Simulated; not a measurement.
# Sb2Te3, r2SCAN: a self-consistent calculation at fixed positions

Program: an electronic-structure code (development build), plane waves with its own PAW datasets. The cell is strained, with displaced atoms. It was generated, and needn't be a real material.

## Input

Lengths are in Å, energies in eV and positions fractional. Keys for the starting density, mixing and convergence are left out.

```yaml
crystal:
  lattice:
    - [2.114664, 3.643006, 0.00176]
    - [-2.08718, 3.627138, -0.004558]
    - [0.005882, -2.427228, 9.907559]
  atoms:
    - { symbol: Sb, position: [0.404416, 0.401732, 0.193818] }
    - { symbol: Sb, position: [0.618682, 0.588724, 0.802077] }
    - { symbol: Te, position: [0.767153, 0.813177, 0.372373] }
    - { symbol: Te, position: [0.226328, 0.20346, 0.63291] }
    - { symbol: Te, position: [0.002244, 0.015128, 0.99885] }
kpoints:
  mp_grid: { grid: [5, 5, 2], shift: [0.0, 0.0, 0.0] }
magnetization:
  spin_polarized: false
scf:
  occupations: { method: fermi_dirac }
  lower_state_search: "off"
hamiltonian:
  pseudopotentials: { kind: paw }
  xc: r2scan
basis:
  ecutwfc: 500
```

## Result

- Free energy: -33983.1012 eV per cell, -6796.6202 eV per atom (its zero depends on the PAW datasets)
- Energy extrapolated to zero smearing: -33983.0926 eV per cell
- Valence electrons: 78
- k-points at the start of the run: 26
- Spin: not polarised

Electrons near each atom are the smooth valence density's integral over a sphere (radii in Å: Sb 1.40, Te 1.40). The spheres may overlap, only waves up to 11 Å⁻¹ are summed, and the values aren't ionic charges.

| Atom | Electrons |
|---|---|
| Sb 1 | 12.94 |
| Sb 2 | 12.97 |
| Te 3 | 14.06 |
| Te 4 | 14.08 |
| Te 5 | 14.14 |

Long-wave Fourier components of the smooth valence density, as the integral over the cell of the density times exp(-iG·r), in electrons:

| h k l | d, Å | Re | Im |
|---|---|---|---|
| 0 0 1 | 9.907 | 3.87 | 0.56 |
| 0 0 2 | 4.953 | -7.33 | -0.21 |
| 1 0 0 | 3.624 | -2.15 | 1.03 |
| 1 1 -1 | 3.608 | 0.66 | -0.46 |
| 0 1 0 | 3.598 | 1.27 | -1.89 |
| 1 0 -1 | 3.543 | -0.16 | -1.41 |
| 1 1 0 | 3.530 | -2.32 | -0.82 |
| 0 1 -1 | 3.525 | -4.08 | -0.31 |
| 0 0 3 | 3.302 | 9.72 | -1.19 |
| 1 0 1 | 3.279 | 6.96 | 0.94 |
| 1 1 -2 | 3.266 | 4.63 | -0.15 |
| 0 1 1 | 3.255 | 4.15 | -2.15 |
| 1 0 -2 | 3.107 | 46.6 | -1.02 |
| 1 1 1 | 3.100 | 45.8 | -2.40 |

This state isn't known to be the ground state.
